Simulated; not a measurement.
# Tm4InGe4Ni, PBE: a self-consistent calculation at fixed positions

Program: an electronic-structure code (development build), plane waves with its own PAW datasets. The cell is a crystal's, with a point defect. It was generated, and needn't be a real material.

## Input

Lengths are in Å, energies in eV and positions fractional. Keys for the starting density, mixing and convergence are left out.

```yaml
crystal:
  lattice:
    - [-0.014616, 4.226555, 0.04079]
    - [7.623075, -2.139979, -0.018704]
    - [2.203453, -0.072078, -6.589119]
  atoms:
    - { symbol: Tm, position: [0.387261, 0.827892, 0.419215] }
    - { symbol: Tm, position: [0.622489, 0.212766, 0.578155] }
    - { symbol: Tm, position: [0.313868, 0.704101, 0.945098] }
    - { symbol: Tm, position: [0.587611, 0.303025, 0.086656] }
    - { symbol: In, position: [0.035749, 0.008994, 0.965841] }
    - { symbol: Ge, position: [0.18629, 0.395792, 0.718607] }
    - { symbol: Ge, position: [0.759135, 0.591908, 0.312522] }
    - { symbol: Ge, position: [0.031362, 0.113738, 0.341144] }
    - { symbol: Ge, position: [0.926268, 0.872185, 0.654873] }
    - { symbol: Ni, position: [0.318353, 0.420561, 0.381198] }
kpoints:
  mp_grid: { grid: [5, 3, 3], shift: [0.0, 0.0, 0.0] }
magnetization:
  spin_polarized: false
scf:
  occupations: { method: fermi_dirac }
  lower_state_search: "off"
hamiltonian:
  pseudopotentials: { kind: paw }
  xc: pbe
basis:
  ecutwfc: 420
```

## Result

- Free energy: -80266.3154 eV per cell, -8026.6315 eV per atom (its zero depends on the PAW datasets)
- Energy extrapolated to zero smearing: -80265.5706 eV per cell
- Valence electrons: 179
- k-points at the start of the run: 23
- Spin: not polarised

Electrons near each atom are the smooth valence density's integral over a sphere (radii in Å: Tm 1.40, In 1.40, Ge 1.40, Ni 1.38). The spheres may overlap, only waves up to 11 Å⁻¹ are summed, and the values aren't ionic charges.

| Atom | Electrons |
|---|---|
| Tm 1 | 20.98 |
| Tm 2 | 21.09 |
| Tm 3 | 20.90 |
| Tm 4 | 20.95 |
| In 5 | 11.53 |
| Ge 6 | 12.98 |
| Ge 7 | 13.46 |
| Ge 8 | 13.30 |
| Ge 9 | 13.23 |
| Ni 10 | 18.36 |

Long-wave Fourier components of the smooth valence density, as its integral over the cell times exp(-iG·r), in electrons:

| h k l | d, Å | Re | Im |
|---|---|---|---|
| 0 1 0 | 7.223 | -3.77 | -10.5 |
| 0 0 1 | 6.589 | -22.1 | -12.5 |
| 0 1 1 | 5.884 | -10.6 | 17.7 |
| 0 1 -1 | 4.244 | -1.63 | -3.02 |
| 1 -1 0 | 4.056 | -0.02 | 1.09 |
| 1 0 0 | 4.055 | -20.8 | -18.8 |
| 0 2 1 | 3.699 | -12.4 | -21.1 |
| 1 -1 -1 | 3.633 | 7.85 | 0.98 |
| 0 2 0 | 3.612 | -28.6 | 19.9 |
| 1 0 1 | 3.567 | 8.12 | 10.6 |
| 0 1 2 | 3.437 | -22.2 | -1.58 |
| 1 0 -1 | 3.350 | 0.20 | -17.7 |
| 1 -1 1 | 3.299 | -12.0 | -17.6 |
| 0 0 2 | 3.294 | 22.2 | 16.9 |

This state isn't known to be the ground state.
